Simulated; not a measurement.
# Zn6Mo2N7F, r2SCAN: a self-consistent calculation at fixed positions

Program: an electronic-structure code (development build), plane waves with its own PAW datasets. The cell is a crystal's, with a point defect. It was generated, and needn't be a real material.

## Input

Lengths are in Å, energies in eV and positions fractional. Keys for the starting density, mixing and convergence are left out.

```yaml
crystal:
  lattice:
    - [6.600873, 0.01918, 0.014973]
    - [0.016614, 5.742821, -0.004812]
    - [0.012144, -0.004505, 5.363938]
  atoms:
    - { symbol: Zn, position: [0.250874, 0.852293, 0.651321] }
    - { symbol: Zn, position: [0.244373, 0.157339, 0.159236] }
    - { symbol: Zn, position: [0.751277, 0.838217, 0.655831] }
    - { symbol: Zn, position: [0.75387, 0.153688, 0.152831] }
    - { symbol: Zn, position: [0.005407, 0.330242, 0.679544] }
    - { symbol: Zn, position: [0.493519, 0.675986, 0.186533] }
    - { symbol: Mo, position: [0.005934, 0.66895, 0.158168] }
    - { symbol: Mo, position: [0.502179, 0.318533, 0.650766] }
    - { symbol: "N", position: [0.757047, 0.836735, 0.018509] }
    - { symbol: "N", position: [0.743647, 0.166157, 0.522335] }
    - { symbol: "N", position: [0.25305, 0.838752, 0.030209] }
    - { symbol: F, position: [0.251708, 0.158062, 0.523925] }
    - { symbol: "N", position: [0.997531, 0.290425, 0.102878] }
    - { symbol: "N", position: [0.497033, 0.715504, 0.619006] }
    - { symbol: "N", position: [0.011466, 0.689107, 0.589214] }
    - { symbol: "N", position: [0.488305, 0.312476, 0.083056] }
kpoints:
  mp_grid: { grid: [3, 3, 4], shift: [0.0, 0.5, 0.0] }
magnetization:
  spin_polarized: false
scf:
  occupations: { method: fermi_dirac }
  lower_state_search: "off"
hamiltonian:
  pseudopotentials: { kind: paw }
  xc: r2scan
basis:
  ecutwfc: 500
```

## Result

- Free energy: -33387.8802 eV per cell, -2086.7425 eV per atom (its zero depends on the PAW datasets)
- Energy extrapolated to zero smearing: -33387.7422 eV per cell
- Valence electrons: 142
- k-points at the start of the run: 19
- Spin: not polarised

Electrons near each atom are the smooth valence density's integral over a sphere (radii in Å: Zn 1.40, Mo 1.40, N 1.02, F 0.96). The spheres may overlap, only waves up to 11 Å⁻¹ are summed, and the values aren't ionic charges.

| Atom | Electrons |
|---|---|
| Zn 1 | 12.42 |
| Zn 2 | 12.37 |
| Zn 3 | 12.24 |
| Zn 4 | 12.23 |
| Zn 5 | 11.22 |
| Zn 6 | 11.32 |
| Mo 7 | 12.47 |
| Mo 8 | 12.55 |
| N 9 | 4.87 |
| N 10 | 4.92 |
| N 11 | 4.90 |
| F 12 | 6.86 |
| N 13 | 4.95 |
| N 14 | 4.90 |
| N 15 | 4.84 |
| N 16 | 4.80 |

Long-wave Fourier components of the smooth valence density, as its integral over the cell times exp(-iG·r), in electrons:

| h k l | d, Å | Re | Im |
|---|---|---|---|
| 1 0 0 | 6.601 | 0.43 | -3.63 |
| 0 1 0 | 5.743 | 8.55 | -1.73 |
| 0 0 1 | 5.364 | -2.48 | 0.02 |
| 1 1 0 | 4.345 | -2.22 | -1.05 |
| 1 -1 0 | 4.320 | 0.56 | -1.04 |
| 1 0 1 | 4.172 | 2.31 | 2.05 |
| 1 0 -1 | 4.154 | 3.82 | 2.30 |
| 0 1 -1 | 3.923 | 2.27 | 0.76 |
| 0 1 1 | 3.917 | -4.80 | 1.77 |
| 1 1 1 | 3.379 | 2.08 | -1.68 |
| 1 1 -1 | 3.373 | 1.95 | 4.23 |
| 1 -1 1 | 3.372 | 0.29 | 1.95 |
| 1 -1 -1 | 3.358 | -2.32 | 3.53 |
| 2 0 0 | 3.300 | -2.93 | -0.13 |

This state isn't known to be the ground state.
